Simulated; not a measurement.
# F6CuAl, r2SCAN: a self-consistent calculation at fixed positions

Program: an electronic-structure code (development build), plane waves with its own PAW datasets. The cell is a known structure type with other elements put in, then strained and with its atoms displaced. It was generated, and needn't be a real material.

## Input

Lengths are in Å, energies in eV and positions fractional. Keys for the starting density, mixing and convergence are left out.

```yaml
crystal:
  lattice:
    - [2.46337, 4.273045, -0.005248]
    - [-2.443482, 4.261563, -0.006418]
    - [-2.449061, 1.410642, 4.398942]
  atoms:
    - { symbol: F, position: [0.379741, 0.575761, 0.255145] }
    - { symbol: F, position: [0.016038, 0.139223, 0.249159] }
    - { symbol: F, position: [0.812655, 0.817484, 0.205598] }
    - { symbol: F, position: [0.56576, 0.453854, 0.747941] }
    - { symbol: F, position: [0.934589, 0.89019, 0.733699] }
    - { symbol: F, position: [0.123402, 0.273192, 0.7103] }
    - { symbol: Cu, position: [0.46508, 0.003431, 0.457624] }
    - { symbol: Al, position: [0.043733, 0.001183, 0.020828] }
kpoints:
  mp_grid: { grid: [5, 5, 4], shift: [0.0, 0.0, 0.0] }
magnetization:
  spin_polarized: false
scf:
  occupations: { method: methfessel_paxton, width: 0.015 }
  lower_state_search: "off"
hamiltonian:
  pseudopotentials: { kind: paw }
  xc: r2scan
basis:
  ecutwfc: 500
```

## Result

- Free energy: -12029.4989 eV per cell, -1503.6874 eV per atom (its zero depends on the PAW datasets)
- Energy extrapolated to zero smearing: -12029.4988 eV per cell
- Valence electrons: 64
- k-points at the start of the run: 51
- Spin: not polarised

Electrons near each atom are the smooth valence density's integral over a sphere (radii in Å: F 0.96, Cu 1.40, Al 1.40). The spheres may overlap, only waves up to 11 Å⁻¹ are summed, and the values aren't ionic charges.

| Atom | Electrons |
|---|---|
| F 1 | 6.78 |
| F 2 | 6.82 |
| F 3 | 6.69 |
| F 4 | 6.60 |
| F 5 | 6.61 |
| F 6 | 6.71 |
| Cu 7 | 17.75 |
| Al 8 | 5.56 |

Long-wave Fourier components of the smooth valence density, as its integral over the cell times exp(-iG·r), in electrons:

| h k l | d, Å | Re | Im |
|---|---|---|---|
| 0 0 1 | 4.402 | -15.2 | -4.44 |
| 1 1 0 | 4.064 | -5.43 | -1.30 |
| 1 0 0 | 4.055 | -6.09 | -2.28 |
| 0 1 1 | 4.040 | -6.41 | -4.35 |
| 1 0 -1 | 3.583 | 15.3 | 1.27 |
| 1 1 1 | 3.579 | 13.6 | 6.79 |
| 0 1 0 | 3.574 | 14.9 | -0.52 |
| 1 1 -1 | 2.615 | 13.4 | 1.41 |
| 1 0 1 | 2.609 | 11.4 | 8.47 |
| 0 1 2 | 2.604 | 13.4 | 5.14 |
| 2 1 0 | 2.466 | -1.24 | 2.91 |
| 1 2 1 | 2.456 | -1.60 | 5.99 |
| 1 -1 -1 | 2.453 | 4.58 | -2.50 |
| 1 0 -2 | 2.246 | -18.5 | 6.56 |

This state isn't known to be the ground state.
